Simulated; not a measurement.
# Ag6Sn2, PBE: a self-consistent calculation at fixed positions

Program: an electronic-structure code (development build), plane waves with its own PAW datasets. The cell is disordered. It was generated, and needn't be a real material.

## Input

Lengths are in Å, energies in eV and positions fractional. Keys for the starting density, mixing and convergence are left out.

```yaml
crystal:
  lattice:
    - [6.552099, -0.020049, 0.781738]
    - [-0.255835, 4.60627, 1.130009]
    - [0.345254, 0.598664, 5.629752]
  atoms:
    - { symbol: Ag, position: [0.778555, 0.177696, 0.978484] }
    - { symbol: Ag, position: [0.529734, 0.598024, 0.084612] }
    - { symbol: Ag, position: [0.78438, 0.779356, 0.60457] }
    - { symbol: Ag, position: [0.078208, 0.246232, 0.542883] }
    - { symbol: Ag, position: [0.499126, 0.185421, 0.665697] }
    - { symbol: Ag, position: [0.185872, 0.386219, 0.946408] }
    - { symbol: Sn, position: [0.050944, 0.785969, 0.173671] }
    - { symbol: Sn, position: [0.383649, 0.003277, 0.297982] }
kpoints:
  mp_grid: { grid: [3, 4, 4], shift: [0.5, 0.5, 0.5] }
magnetization:
  spin_polarized: false
scf:
  occupations: { method: fermi_dirac }
  lower_state_search: "off"
hamiltonian:
  pseudopotentials: { kind: paw }
  xc: pbe
basis:
  ecutwfc: 420
```

## Result

- Free energy: -57589.8643 eV per cell, -7198.7330 eV per atom (its zero depends on the PAW datasets)
- Energy extrapolated to zero smearing: -57589.8225 eV per cell
- Valence electrons: 142
- k-points at the start of the run: 24
- Spin: not polarised

Electrons near each atom are the smooth valence density's integral over a sphere (radii in Å: Ag 1.40, Sn 1.40). The spheres may overlap, only waves up to 11 Å⁻¹ are summed, and the values aren't ionic charges.

| Atom | Electrons |
|---|---|
| Ag 1 | 18.14 |
| Ag 2 | 18.13 |
| Ag 3 | 18.03 |
| Ag 4 | 18.10 |
| Ag 5 | 18.05 |
| Ag 6 | 18.19 |
| Sn 7 | 12.37 |
| Sn 8 | 12.42 |

Long-wave Fourier components of the smooth valence density, as its integral over the cell times exp(-iG·r), in electrons:

| h k l | d, Å | Re | Im |
|---|---|---|---|
| 1 0 0 | 6.464 | -2.95 | 0.99 |
| 0 0 1 | 5.237 | 10.6 | 6.97 |
| 1 0 1 | 4.534 | -18.7 | 0.81 |
| 0 1 0 | 4.455 | 4.71 | -19.7 |
| 0 1 1 | 4.181 | 2.72 | -2.25 |
| 1 -1 0 | 3.842 | 14.1 | 11.1 |
| 1 0 -1 | 3.723 | 6.25 | -1.16 |
| 1 1 1 | 3.628 | 16.1 | -11.9 |
| 1 1 0 | 3.516 | -16.4 | 7.49 |
| 1 -1 -1 | 3.404 | -1.00 | 12.0 |
| 2 0 0 | 3.232 | 7.18 | -11.6 |
| 2 0 1 | 3.033 | -8.24 | -18.4 |
| 0 1 -1 | 2.930 | -38.5 | -0.15 |
| 1 -1 1 | 2.862 | -15.3 | 21.6 |

This state isn't known to be the ground state.
